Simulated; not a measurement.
# BaAg2Hf2, a composed functional: a self-consistent calculation at fixed positions

Program: an electronic-structure code (development build), plane waves with its own PAW datasets. The cell is a known structure type with other elements put in, then strained and with its atoms displaced. It was generated, and needn't be a real material.

## Input

Lengths are in Å, energies in eV and positions fractional. Keys for the starting density, mixing and convergence are left out.

```yaml
crystal:
  lattice:
    - [-0.014581, 4.670589, -0.032563]
    - [4.673276, -0.014581, -0.028662]
    - [2.363164, 2.366422, -5.387693]
  atoms:
    - { symbol: Ba, position: [0.010312, 0.022985, 0.989976] }
    - { symbol: Ag, position: [0.727609, 0.249728, 0.519156] }
    - { symbol: Ag, position: [0.268697, 0.755947, 0.475286] }
    - { symbol: Hf, position: [0.338961, 0.378204, 0.251932] }
    - { symbol: Hf, position: [0.627687, 0.621263, 0.739754] }
kpoints:
  mp_grid: { grid: [4, 4, 4], shift: [0.5, 0.5, 0.5] }
magnetization:
  spin_polarized: false
scf:
  occupations: { method: fermi_dirac }
  lower_state_search: "off"
hamiltonian:
  pseudopotentials: { kind: paw }
  xc:
    exchange: { pbe: { weight: 1.0, kappa: 0.735, mu: 0.2313 } }
    correlation: lyp
basis:
  ecutwfc: 420
```

## Result

- Free energy: -52587.6287 eV per cell, -10517.5257 eV per atom (its zero depends on the PAW datasets)
- Energy extrapolated to zero smearing: -52587.5323 eV per cell
- Valence electrons: 100
- k-points at the start of the run: 32
- Spin: not polarised

Electrons near each atom are the smooth valence density's integral over a sphere (radii in Å: Ba 1.40, Ag 1.40, Hf 1.40). The spheres may overlap, only waves up to 11 Å⁻¹ are summed, and the values aren't ionic charges.

| Atom | Electrons |
|---|---|
| Ba 1 | 7.48 |
| Ag 2 | 18.42 |
| Ag 3 | 18.40 |
| Hf 4 | 24.15 |
| Hf 5 | 24.17 |

Long-wave Fourier components of the smooth valence density, as its integral over the cell times exp(-iG·r), in electrons:

| h k l | d, Å | Re | Im |
|---|---|---|---|
| 0 0 1 | 5.356 | -27.5 | -0.18 |
| 1 0 1 | 4.303 | -26.3 | -4.19 |
| 0 1 1 | 4.303 | -18.5 | -1.24 |
| 0 1 0 | 4.264 | -24.0 | -0.86 |
| 1 0 0 | 4.259 | -23.9 | -3.10 |
| 1 -1 0 | 3.314 | 13.7 | 3.31 |
| 1 1 1 | 3.293 | 13.6 | 4.01 |
| 1 0 2 | 2.856 | 29.0 | 3.88 |
| 0 1 2 | 2.855 | 22.7 | 1.23 |
| 1 1 2 | 2.829 | 27.7 | 0.57 |
| 0 1 -1 | 2.820 | 23.0 | -1.08 |
| 1 -1 1 | 2.820 | 30.4 | 2.00 |
| 1 0 -1 | 2.817 | 36.1 | 1.68 |
| 1 -1 -1 | 2.817 | 20.3 | -0.13 |

This state isn't known to be the ground state.
